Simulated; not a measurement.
# C4K4Pd2, RPBE: a self-consistent calculation at fixed positions

Program: an electronic-structure code (development build), plane waves with its own PAW datasets. The cell is a slab in vacuum. It was generated, and needn't be a real material.

## Input

Lengths are in Å, energies in eV and positions fractional. Keys for the starting density, mixing and convergence are left out.

```yaml
crystal:
  lattice:
    - [5.083639, 0.0, 0.0]
    - [2.488663, -6.81686, 0.0]
    - [0.0, 0.0, 22.43256249]
  atoms:
    - { symbol: C, position: [0.163806, 0.853139, 0.43351762] }
    - { symbol: C, position: [0.446312, 0.266128, 0.58369357] }
    - { symbol: C, position: [0.235569, 0.71475, 0.47104728] }
    - { symbol: C, position: [0.513652, 0.119834, 0.62108653] }
    - { symbol: K, position: [0.566715, 0.048522, 0.46921697] }
    - { symbol: K, position: [0.834044, 0.471316, 0.62092037] }
    - { symbol: K, position: [0.838935, 0.507852, 0.43509664] }
    - { symbol: K, position: [0.122227, 0.930677, 0.58752856] }
    - { symbol: Pd, position: [0.06607, 0.07298, 0.37891347] }
    - { symbol: Pd, position: [0.345727, 0.482597, 0.52920484] }
kpoints:
  mp_grid: { grid: [4, 3, 1], shift: [0.5, 0.5, 0.0] }
magnetization:
  spin_polarized: false
scf:
  occupations: { method: fermi_dirac }
  lower_state_search: "off"
hamiltonian:
  pseudopotentials: { kind: paw }
  xc: rpbe
efield:
  axis: 3
  dipole_correction: true
  amplitude: -0.076
basis:
  ecutwfc: 420
```

## Result

- Free energy: -21135.9582 eV per cell, -2113.5958 eV per atom (its zero depends on the PAW datasets)
- Energy extrapolated to zero smearing: -21135.9576 eV per cell
- Valence electrons: 88
- k-points at the start of the run: 6
- Spin: not polarised

Electrons near each atom are the smooth valence density's integral over a sphere (radii in Å: C 1.06, K 1.40, Pd 1.40). The spheres may overlap, only waves up to 11 Å⁻¹ are summed, and the values aren't ionic charges.

| Atom | Electrons |
|---|---|
| C 1 | 4.28 |
| C 2 | 4.26 |
| C 3 | 4.26 |
| C 4 | 4.01 |
| K 5 | 7.86 |
| K 6 | 7.82 |
| K 7 | 7.84 |
| K 8 | 7.84 |
| Pd 9 | 17.34 |
| Pd 10 | 17.64 |

Long-wave Fourier components of the smooth valence density, as its integral over the cell times exp(-iG·r), in electrons:

| h k l | d, Å | Re | Im |
|---|---|---|---|
| 0 0 1 | 22.433 | -75.2 | -1.11 |
| 0 0 2 | 11.216 | 43.5 | 1.43 |
| 0 0 3 | 7.478 | -8.86 | -0.68 |
| 0 1 0 | 6.817 | 1.51 | -8.89 |
| 0 1 1 | 6.522 | 1.73 | -6.03 |
| 0 1 -1 | 6.522 | 1.86 | 18.0 |
| 0 1 2 | 5.825 | -10.1 | 18.4 |
| 0 1 -2 | 5.825 | -8.94 | -16.8 |
| 0 0 4 | 5.608 | -13.8 | -0.74 |
| 0 1 3 | 5.038 | 19.0 | -21.7 |
| 0 1 -3 | 5.038 | 14.5 | 7.41 |
| 1 0 0 | 4.775 | 6.19 | -15.9 |
| 1 1 0 | 4.751 | 15.3 | -1.24 |
| 1 0 1 | 4.671 | -4.12 | 3.95 |

This state isn't known to be the ground state.
